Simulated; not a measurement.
# Fe2Ni4S8, r2SCAN: a self-consistent calculation at fixed positions

Program: an electronic-structure code (development build), plane waves with its own PAW datasets. The cell matches entry 9000978 of the Crystallography Open Database, at 0.980 times its volume per atom.

## Input

Lengths are in Å, energies in eV and positions fractional. Keys for the starting density, mixing and convergence are left out.

```yaml
crystal:
  lattice:
    - [0.0, 4.70070144, 4.70070144]
    - [4.70070144, 0.0, 4.70070144]
    - [4.70070144, 4.70070144, 0.0]
  atoms:
    - { symbol: Fe, position: [0.125, 0.125, 0.125] }
    - { symbol: Fe, position: [0.875, 0.875, 0.875] }
    - { symbol: Ni, position: [0.5, 0.5, 0.5] }
    - { symbol: Ni, position: [0.0, 0.5, 0.5] }
    - { symbol: Ni, position: [0.5, 0.5, 0.0] }
    - { symbol: Ni, position: [0.5, 0.0, 0.5] }
    - { symbol: S, position: [0.259, 0.259, 0.259] }
    - { symbol: S, position: [0.277, 0.741, 0.741] }
    - { symbol: S, position: [0.259, 0.259, 0.723] }
    - { symbol: S, position: [0.741, 0.277, 0.741] }
    - { symbol: S, position: [0.723, 0.259, 0.259] }
    - { symbol: S, position: [0.741, 0.741, 0.741] }
    - { symbol: S, position: [0.259, 0.723, 0.259] }
    - { symbol: S, position: [0.741, 0.741, 0.277] }
kpoints:
  mp_grid: { grid: [4, 4, 4], shift: [0.0, 0.0, 0.0] }
magnetization:
  spin_polarized: false
scf:
  occupations: { method: methfessel_paxton, width: 0.0614 }
  lower_state_search: "off"
hamiltonian:
  pseudopotentials: { kind: paw }
  xc: r2scan
total_charge: 2
basis:
  ecutwfc: 500
```

## Result

- Free energy: -39626.4579 eV per cell, -2830.4613 eV per atom (its zero depends on the PAW datasets)
- Energy extrapolated to zero smearing: -39626.4579 eV per cell
- Valence electrons: 150
- k-points at the start of the run: 8
- Spin: not polarised

Electrons near each atom are the smooth valence density's integral over a sphere (radii in Å: Fe 1.40, Ni 1.38, S 1.32). The spheres may overlap, only waves up to 11 Å⁻¹ are summed, and the values aren't ionic charges.

| Atom | Electrons |
|---|---|
| Fe 1 | 16.05 |
| Fe 2 | 16.05 |
| Ni 3 | 18.08 |
| Ni 4 | 18.08 |
| Ni 5 | 18.08 |
| Ni 6 | 18.08 |
| S 7 | 5.40 |
| S 8 | 5.40 |
| S 9 | 5.40 |
| S 10 | 5.40 |
| S 11 | 5.40 |
| S 12 | 5.40 |
| S 13 | 5.40 |
| S 14 | 5.40 |

Long-wave Fourier components of the smooth valence density, as its integral over the cell times exp(-iG·r), in electrons:

| h k l | d, Å | Re | Im |
|---|---|---|---|
| 0 0 1 | 5.428 | -15.6 | 0.00 |
| 0 1 0 | 5.428 | -15.6 | 0.00 |
| 1 0 0 | 5.428 | -15.6 | 0.00 |
| 1 1 1 | 5.428 | 15.6 | 0.00 |
| 0 1 -1 | 3.324 | 24.3 | 0.00 |
| 1 0 -1 | 3.324 | 24.3 | 0.00 |
| 1 1 2 | 3.324 | -24.3 | 0.00 |
| 1 2 1 | 3.324 | -24.3 | 0.00 |
| 1 -1 0 | 3.324 | 24.3 | 0.00 |
| 2 1 1 | 3.324 | -24.3 | 0.00 |
| 0 1 2 | 2.835 | -41.5 | 0.00 |
| 0 2 1 | 2.835 | -41.5 | 0.00 |
| 1 0 2 | 2.835 | -41.5 | 0.00 |
| 1 1 -1 | 2.835 | 41.5 | 0.00 |

This state isn't known to be the ground state.
